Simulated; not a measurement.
# N4Rh2Au2, r2SCAN with spin-orbit coupling: a self-consistent calculation at fixed positions

Program: an electronic-structure code (development build), plane waves with its own PAW datasets. The cell is a known structure type with other elements put in, then strained and with its atoms displaced. It was generated, and needn't be a real material.

## Input

Lengths are in Å, energies in eV and positions fractional. Keys for the starting density, mixing and convergence are left out.

```yaml
crystal:
  lattice:
    - [2.920243, 0.041976, 0.011731]
    - [-1.42377, 2.461776, -0.013773]
    - [0.048131, -0.037462, 11.984342]
  atoms:
    - { symbol: "N", position: [0.297186, 0.568678, 0.098496] }
    - { symbol: "N", position: [0.661708, 0.312783, 0.578254] }
    - { symbol: "N", position: [0.369965, 0.683455, 0.425148] }
    - { symbol: "N", position: [0.663082, 0.333343, 0.933184] }
    - { symbol: Rh, position: [0.00919, 0.970738, 0.996916] }
    - { symbol: Rh, position: [0.986326, 0.978589, 0.513602] }
    - { symbol: Au, position: [0.338084, 0.674433, 0.240743] }
    - { symbol: Au, position: [0.601212, 0.36038, 0.754421] }
kpoints:
  mp_grid: { grid: [7, 7, 2], shift: [0.5, 0.0, 0.0] }
magnetization:
  noncollinear: true
  spin_orbit: true
scf:
  occupations: { method: methfessel_paxton, width: 0.0187 }
hamiltonian:
  pseudopotentials: { kind: paw_fr }
  xc: r2scan
basis:
  ecutwfc: 500
```

## Result

- Free energy: -40623.8044 eV per cell, -5077.9756 eV per atom (its zero depends on the PAW datasets)
- Energy extrapolated to zero smearing: -40623.8044 eV per cell
- Valence electrons: 92
- k-points at the start of the run: 50
- Spin: spinor wavefunctions, with every site's spin moment under 0.01 μB

Electrons near each atom are the smooth valence density's integral over a sphere (radii in Å: N 1.02, Rh 1.40, Au 1.40). The spheres may overlap, only waves up to 11 Å⁻¹ are summed, and the values aren't ionic charges.

| Atom | Electrons |
|---|---|
| N 1 | 5.35 |
| N 2 | 5.38 |
| N 3 | 5.03 |
| N 4 | 5.39 |
| Rh 5 | 17.86 |
| Rh 6 | 18.01 |
| Au 7 | 18.47 |
| Au 8 | 17.97 |

Long-wave Fourier components of the smooth valence density, as its integral over the cell times exp(-iG·r), in electrons:

| h k l | d, Å | Re | Im |
|---|---|---|---|
| 0 0 1 | 11.984 | 1.40 | 0.99 |
| 0 0 2 | 5.992 | 6.06 | -3.95 |
| 0 0 3 | 3.995 | -4.16 | 3.72 |
| 0 0 4 | 2.996 | 38.1 | 0.05 |
| 1 0 0 | 2.549 | -0.77 | -2.15 |
| 1 0 1 | 2.495 | -18.0 | -3.63 |
| 1 0 -1 | 2.491 | 19.1 | -0.17 |
| 1 -1 0 | 2.485 | 8.64 | -3.33 |
| 0 1 0 | 2.482 | 0.85 | 2.63 |
| 1 -1 1 | 2.438 | 22.6 | 3.93 |
| 0 1 -1 | 2.433 | -21.1 | -0.63 |
| 1 -1 -1 | 2.428 | -21.7 | -7.33 |
| 0 1 1 | 2.427 | 17.4 | -0.43 |
| 0 0 5 | 2.397 | 4.67 | 6.71 |

This state isn't known to be the ground state.
